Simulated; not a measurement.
# Rh8Ho, PBE: a self-consistent calculation at fixed positions

Program: an electronic-structure code (development build), plane waves with its own PAW datasets. The system is an isolated atom, molecule or cluster in a periodic box.

## Input

Lengths are in Å, energies in eV and positions fractional. Keys for the starting density, mixing and convergence are left out.

```yaml
crystal:
  lattice:
    - [14.303133, 0.0, 0.0]
    - [0.0, 14.303133, 0.0]
    - [0.0, 0.0, 14.303133]
  atoms:
    - { symbol: Rh, position: [0.382529321, 0.382529321, 0.382529321] }
    - { symbol: Rh, position: [0.382529321, 0.382529321, 0.617470679] }
    - { symbol: Rh, position: [0.382529321, 0.617470679, 0.382529321] }
    - { symbol: Rh, position: [0.382529321, 0.617470679, 0.617470679] }
    - { symbol: Rh, position: [0.617470679, 0.382529321, 0.382529321] }
    - { symbol: Rh, position: [0.617470679, 0.382529321, 0.617470679] }
    - { symbol: Rh, position: [0.617470679, 0.617470679, 0.382529321] }
    - { symbol: Rh, position: [0.617470679, 0.617470679, 0.617470679] }
    - { symbol: Ho, position: [0.5, 0.5, 0.5] }
kpoints:
  mp_grid: { grid: [1, 1, 1], shift: [0.0, 0.0, 0.0] }
magnetization:
  spin_polarized: false
scf:
  occupations: { method: fermi_dirac }
  lower_state_search: "off"
hamiltonian:
  pseudopotentials: { kind: paw }
  xc: pbe
total_charge: 1
basis:
  ecutwfc: 420
```

## Result

- Free energy: -62507.2871 eV per cell, -6945.2541 eV per atom (its zero depends on the PAW datasets)
- Energy extrapolated to zero smearing: -62506.2411 eV per cell
- Valence electrons: 156
- k-points at the start of the run: 1
- Spin: not polarised

Electrons near each atom are the smooth valence density's integral over a sphere (radii in Å: Rh 1.40, Ho 1.40). The spheres may overlap, only waves up to 11 Å⁻¹ are summed, and the values aren't ionic charges.

| Atom | Electrons |
|---|---|
| Rh 1 | 15.70 |
| Rh 2 | 15.70 |
| Rh 3 | 15.70 |
| Rh 4 | 15.70 |
| Rh 5 | 15.70 |
| Rh 6 | 15.70 |
| Rh 7 | 15.70 |
| Rh 8 | 15.70 |
| Ho 9 | 18.96 |

Long-wave Fourier components of the smooth valence density, as its integral over the cell times exp(-iG·r), in electrons:

| h k l | d, Å | Re | Im |
|---|---|---|---|
| 0 0 1 | 14.303 | -118 | 0.00 |
| 0 1 0 | 14.303 | -118 | 0.00 |
| 1 0 0 | 14.303 | -118 | 0.00 |
| 0 1 1 | 10.114 | 91.0 | 0.00 |
| 0 1 -1 | 10.114 | 91.0 | 0.00 |
| 1 0 1 | 10.114 | 91.0 | 0.00 |
| 1 0 -1 | 10.114 | 91.0 | 0.00 |
| 1 1 0 | 10.114 | 91.0 | 0.00 |
| 1 -1 0 | 10.114 | 91.0 | 0.00 |
| 1 1 1 | 8.258 | -71.0 | 0.00 |
| 1 1 -1 | 8.258 | -71.0 | 0.00 |
| 1 -1 1 | 8.258 | -71.0 | 0.00 |
| 1 -1 -1 | 8.258 | -71.0 | 0.00 |
| 0 0 2 | 7.152 | 31.5 | 0.00 |

This state isn't known to be the ground state.
